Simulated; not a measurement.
# F6Ag2Rb2, revPBE: a self-consistent calculation at fixed positions

Program: an electronic-structure code (development build), plane waves with its own PAW datasets. The cell is a known structure type with other elements put in, then strained and with its atoms displaced. It was generated, and needn't be a real material.

## Input

Lengths are in Å, energies in eV and positions fractional. Keys for the starting density, mixing and convergence are left out.

```yaml
crystal:
  lattice:
    - [-3.19808, 3.199332, 4.161321]
    - [3.234068, -3.222445, 4.206334]
    - [3.176927, 3.201293, -4.178925]
  atoms:
    - { symbol: F, position: [0.731722, 0.186008, 0.943702] }
    - { symbol: F, position: [0.222789, 0.274604, 0.516093] }
    - { symbol: F, position: [0.279691, 0.786446, 0.05067] }
    - { symbol: F, position: [0.776071, 0.717989, 0.496094] }
    - { symbol: Ag, position: [0.508992, 0.986281, 0.532082] }
    - { symbol: Ag, position: [0.003495, 0.507225, 0.529223] }
    - { symbol: Rb, position: [0.285345, 0.264714, 0.017243] }
    - { symbol: Rb, position: [0.736558, 0.736321, 0.983797] }
    - { symbol: F, position: [0.763413, 0.258359, 0.530038] }
    - { symbol: F, position: [0.250432, 0.746572, 0.477561] }
kpoints:
  mp_grid: { grid: [4, 4, 4], shift: [0.5, 0.0, 0.5] }
magnetization:
  spin_polarized: false
scf:
  occupations: { method: methfessel_paxton, width: 0.0249 }
  lower_state_search: "off"
hamiltonian:
  pseudopotentials: { kind: paw }
  xc: revpbe
basis:
  ecutwfc: 420
```

## Result

- Free energy: -26596.7614 eV per cell, -2659.6761 eV per atom (its zero depends on the PAW datasets)
- Energy extrapolated to zero smearing: -26596.7614 eV per cell
- Valence electrons: 98
- k-points at the start of the run: 32
- Spin: not polarised

Electrons near each atom are the smooth valence density's integral over a sphere (radii in Å: F 0.96, Ag 1.40, Rb 1.40). The spheres may overlap, only waves up to 11 Å⁻¹ are summed, and the values aren't ionic charges.

| Atom | Electrons |
|---|---|
| F 1 | 6.75 |
| F 2 | 6.68 |
| F 3 | 6.67 |
| F 4 | 6.71 |
| Ag 5 | 18.47 |
| Ag 6 | 18.15 |
| Rb 7 | 7.46 |
| Rb 8 | 7.46 |
| F 9 | 6.69 |
| F 10 | 6.74 |

Long-wave Fourier components of the smooth valence density, as the integral over the cell of the density times exp(-iG·r), in electrons:

| h k l | d, Å | Re | Im |
|---|---|---|---|
| 0 1 0 | 5.110 | 0.00 | 2.40 |
| 0 1 -1 | 5.097 | 0.32 | -2.20 |
| 1 0 0 | 5.070 | -1.18 | 0.72 |
| 1 0 -1 | 5.068 | 0.41 | -0.55 |
| 1 -1 0 | 4.544 | -31.8 | 2.69 |
| 0 0 1 | 4.515 | -31.4 | 6.85 |
| 1 1 -1 | 4.184 | 30.6 | 7.62 |
| 1 -1 -1 | 3.205 | 25.7 | 4.04 |
| 1 -1 1 | 3.200 | 23.2 | -5.86 |
| 0 2 -1 | 3.093 | -22.1 | -6.65 |
| 1 1 0 | 3.072 | -24.0 | 0.64 |
| 1 1 -2 | 3.065 | -21.7 | -9.62 |
| 2 0 -1 | 3.063 | -23.4 | -1.00 |
| 1 -2 0 | 2.726 | -9.32 | 4.67 |

This state isn't known to be the ground state.
